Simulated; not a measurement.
# In5YbRh, PBE: a self-consistent calculation at fixed positions

Program: an electronic-structure code (development build), plane waves with its own PAW datasets. The cell is strained, with displaced atoms. It was generated, and needn't be a real material.

## Input

Lengths are in Å, energies in eV and positions fractional. Keys for the starting density, mixing and convergence are left out.

```yaml
crystal:
  lattice:
    - [4.489995, 0.014184, -0.053637]
    - [0.014184, 4.375657, 0.008077]
    - [-0.086866, 0.013081, 7.320594]
  atoms:
    - { symbol: In, position: [0.51579, 0.583247, 0.962546] }
    - { symbol: Yb, position: [0.005561, 0.977356, 0.999418] }
    - { symbol: Rh, position: [0.933207, 0.984239, 0.483996] }
    - { symbol: In, position: [0.488461, 0.945781, 0.334784] }
    - { symbol: In, position: [0.995019, 0.455985, 0.363114] }
    - { symbol: In, position: [0.452099, 0.968539, 0.726981] }
    - { symbol: In, position: [0.974321, 0.488107, 0.694608] }
kpoints:
  mp_grid: { grid: [4, 4, 3], shift: [0.5, 0.0, 0.5] }
magnetization:
  spin_polarized: true
scf:
  occupations: { method: fermi_dirac }
hamiltonian:
  pseudopotentials: { kind: paw }
  xc: pbe
basis:
  ecutwfc: 420
```

## Result

- Free energy: -48184.5955 eV per cell, -6883.5136 eV per atom (its zero depends on the PAW datasets)
- Energy extrapolated to zero smearing: -48184.5312 eV per cell
- Valence electrons: 106
- k-points at the start of the run: 24
- Spin: collinear, with every site's spin moment under 0.01 μB

Electrons near each atom are the smooth valence density's integral over a sphere (radii in Å: In 1.40, Yb 1.40, Rh 1.40). The spheres may overlap, only waves up to 11 Å⁻¹ are summed, and the values aren't ionic charges.

| Atom | Electrons |
|---|---|
| In 1 | 11.77 |
| Yb 2 | 22.20 |
| Rh 3 | 16.95 |
| In 4 | 11.82 |
| In 5 | 12.01 |
| In 6 | 11.79 |
| In 7 | 11.81 |

Long-wave Fourier components of the smooth valence density, as its integral over the cell times exp(-iG·r), in electrons:

| h k l | d, Å | Re | Im |
|---|---|---|---|
| 0 0 1 | 7.319 | -1.21 | 4.83 |
| 1 0 0 | 4.489 | 22.8 | 4.17 |
| 0 1 0 | 4.376 | 24.2 | 10.8 |
| 1 0 -1 | 3.868 | -6.29 | -2.54 |
| 1 0 1 | 3.787 | -3.65 | -7.36 |
| 0 1 1 | 3.762 | -0.06 | 2.37 |
| 0 1 -1 | 3.749 | 2.57 | 9.28 |
| 0 0 2 | 3.659 | 17.5 | 14.9 |
| 1 1 0 | 3.143 | 3.58 | -8.37 |
| 1 -1 0 | 3.123 | 3.47 | 6.25 |
| 1 1 -1 | 2.903 | 21.6 | -2.11 |
| 1 -1 -1 | 2.893 | 20.1 | -3.04 |
| 1 1 1 | 2.874 | 26.2 | -5.03 |
| 1 0 -2 | 2.870 | 23.2 | 8.63 |

This state isn't known to be the ground state.
